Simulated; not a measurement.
# O8Rb6Bi2, r2SCAN: a self-consistent calculation at fixed positions

Program: an electronic-structure code (development build), plane waves with its own PAW datasets. The cell is a known structure type with other elements put in, then strained and with its atoms displaced. It was generated, and needn't be a real material.

## Input

Lengths are in Å, energies in eV and positions fractional. Keys for the starting density, mixing and convergence are left out.

```yaml
crystal:
  lattice:
    - [6.931688, -0.022749, 0.101124]
    - [-1.911231, 6.691919, 0.077591]
    - [-0.804116, -1.822401, 7.787778]
  atoms:
    - { symbol: O, position: [0.034877, 0.110677, 0.236075] }
    - { symbol: O, position: [0.988604, 0.904786, 0.750498] }
    - { symbol: Rb, position: [0.17059, 0.777197, 0.177671] }
    - { symbol: Rb, position: [0.823742, 0.226165, 0.82642] }
    - { symbol: O, position: [0.180078, 0.548609, 0.419932] }
    - { symbol: O, position: [0.821742, 0.42996, 0.566893] }
    - { symbol: O, position: [0.783157, 0.479126, 0.161756] }
    - { symbol: O, position: [0.235813, 0.51859, 0.841176] }
    - { symbol: Bi, position: [0.828183, 0.297871, 0.317142] }
    - { symbol: Bi, position: [0.166532, 0.70457, 0.690462] }
    - { symbol: Rb, position: [0.352552, 0.217383, 0.537955] }
    - { symbol: Rb, position: [0.64329, 0.767166, 0.467761] }
    - { symbol: O, position: [0.532566, 0.045068, 0.270682] }
    - { symbol: O, position: [0.454442, 0.943799, 0.72944] }
    - { symbol: Rb, position: [0.33429, 0.224603, 0.025184] }
    - { symbol: Rb, position: [0.668148, 0.784734, 0.980511] }
kpoints:
  mp_grid: { grid: [3, 3, 3], shift: [0.5, 0.5, 0.0] }
magnetization:
  spin_polarized: false
scf:
  occupations: { method: fermi_dirac, width: 0.1344 }
  lower_state_search: "off"
hamiltonian:
  pseudopotentials: { kind: paw }
  xc: r2scan
basis:
  ecutwfc: 500
```

## Result

- Free energy: -49038.6862 eV per cell, -3064.9179 eV per atom (its zero depends on the PAW datasets)
- Energy extrapolated to zero smearing: -49038.6767 eV per cell
- Valence electrons: 132
- k-points at the start of the run: 14
- Spin: not polarised

Electrons near each atom are the smooth valence density's integral over a sphere (radii in Å: O 0.95, Rb 1.40, Bi 1.40). The spheres may overlap, only waves up to 11 Å⁻¹ are summed, and the values aren't ionic charges.

| Atom | Electrons |
|---|---|
| O 1 | 5.50 |
| O 2 | 5.53 |
| Rb 3 | 7.51 |
| Rb 4 | 7.49 |
| O 5 | 5.51 |
| O 6 | 5.60 |
| O 7 | 5.62 |
| O 8 | 5.58 |
| Bi 9 | 12.89 |
| Bi 10 | 12.81 |
| Rb 11 | 7.48 |
| Rb 12 | 7.47 |
| O 13 | 5.54 |
| O 14 | 5.57 |
| Rb 15 | 7.47 |
| Rb 16 | 7.47 |

Long-wave Fourier components of the smooth valence density, as its integral over the cell times exp(-iG·r), in electrons:

| h k l | d, Å | Re | Im |
|---|---|---|---|
| 0 0 1 | 7.827 | -8.30 | -0.37 |
| 1 0 0 | 6.592 | 9.65 | -1.25 |
| 0 1 0 | 6.534 | -1.73 | -0.85 |
| 0 1 -1 | 5.640 | 24.1 | -0.51 |
| 1 -1 0 | 5.542 | -27.1 | -0.45 |
| 1 0 -1 | 5.439 | -16.6 | -0.21 |
| 1 0 1 | 4.720 | 12.6 | -0.82 |
| 1 -1 1 | 4.657 | 9.47 | 0.78 |
| 0 1 1 | 4.562 | -10.5 | 1.30 |
| 1 -1 -1 | 4.400 | 14.5 | 0.33 |
| 1 1 0 | 4.072 | 1.21 | -1.63 |
| 1 1 -1 | 3.991 | 17.2 | -0.71 |
| 0 0 2 | 3.913 | -18.4 | -0.25 |
| 0 1 -2 | 3.724 | -22.9 | 0.80 |

This state isn't known to be the ground state.
